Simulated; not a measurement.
# Tm2O8Br2, a composed functional: a self-consistent calculation at fixed positions

Program: an electronic-structure code (development build), plane waves with its own PAW datasets. The cell is a known structure type with other elements put in, at an estimated volume. It was generated, and needn't be a real material.

## Input

Lengths are in Å, energies in eV and positions fractional. Keys for the starting density, mixing and convergence are left out.

```yaml
crystal:
  lattice:
    - [-3.832653, 3.832653, 3.368832]
    - [3.832653, -3.832653, 3.368832]
    - [3.832653, 3.832653, -3.368832]
  atoms:
    - { symbol: Tm, position: [0.875, 0.125, 0.75] }
    - { symbol: Tm, position: [0.125, 0.875, 0.25] }
    - { symbol: O, position: [0.634, 0.197, 0.437] }
    - { symbol: O, position: [0.197, 0.26, 0.563] }
    - { symbol: O, position: [0.26, 0.197, 0.063] }
    - { symbol: O, position: [0.197, 0.634, 0.937] }
    - { symbol: O, position: [0.366, 0.803, 0.563] }
    - { symbol: O, position: [0.803, 0.366, 0.063] }
    - { symbol: O, position: [0.74, 0.803, 0.937] }
    - { symbol: O, position: [0.803, 0.74, 0.437] }
    - { symbol: Br, position: [0.625, 0.375, 0.25] }
    - { symbol: Br, position: [0.375, 0.625, 0.75] }
kpoints:
  mp_grid: { grid: [4, 4, 4], shift: [0.5, 0.5, 0.5] }
magnetization:
  spin_polarized: false
scf:
  occupations: { method: fermi_dirac, width: 0.0452 }
  lower_state_search: standard
hamiltonian:
  pseudopotentials: { kind: paw }
  xc: { exchange: r2scan, correlation: pbe }
basis:
  ecutwfc: 500
```

## Result

- Free energy: -35961.2451 eV per cell, -2996.7704 eV per atom (its zero depends on the PAW datasets)
- Energy extrapolated to zero smearing: -35961.1435 eV per cell
- Valence electrons: 108
- k-points at the start of the run: 11
- Spin: not polarised

Electrons near each atom are the smooth valence density's integral over a sphere (radii in Å: Tm 1.40, O 0.95, Br 1.40). The spheres may overlap, only waves up to 11 Å⁻¹ are summed, and the values aren't ionic charges.

| Atom | Electrons |
|---|---|
| Tm 1 | 20.56 |
| Tm 2 | 20.56 |
| O 3 | 5.61 |
| O 4 | 5.61 |
| O 5 | 5.61 |
| O 6 | 5.61 |
| O 7 | 5.61 |
| O 8 | 5.61 |
| O 9 | 5.61 |
| O 10 | 5.61 |
| Br 11 | 6.87 |
| Br 12 | 6.87 |

Long-wave Fourier components of the smooth valence density, as its integral over the cell times exp(-iG·r), in electrons:

| h k l | d, Å | Re | Im |
|---|---|---|---|
| 0 1 0 | 5.061 | 20.0 | 0.00 |
| 0 1 -1 | 5.061 | -20.0 | 0.00 |
| 1 0 0 | 5.061 | 20.0 | 0.00 |
| 1 0 -1 | 5.061 | 20.0 | 0.00 |
| 1 -1 1 | 3.833 | -48.1 | 0.00 |
| 1 -1 -1 | 3.833 | 48.1 | 0.00 |
| 0 1 1 | 3.055 | 8.14 | 0.00 |
| 0 1 -2 | 3.055 | -8.14 | 0.00 |
| 1 0 1 | 3.055 | -8.14 | 0.00 |
| 1 0 -2 | 3.055 | -8.14 | 0.00 |
| 1 -2 0 | 3.055 | -8.14 | 0.00 |
| 1 -2 1 | 3.055 | -8.14 | 0.00 |
| 2 -1 0 | 3.055 | -8.14 | 0.00 |
| 2 -1 -1 | 3.055 | 8.14 | 0.00 |

This state isn't known to be the ground state.
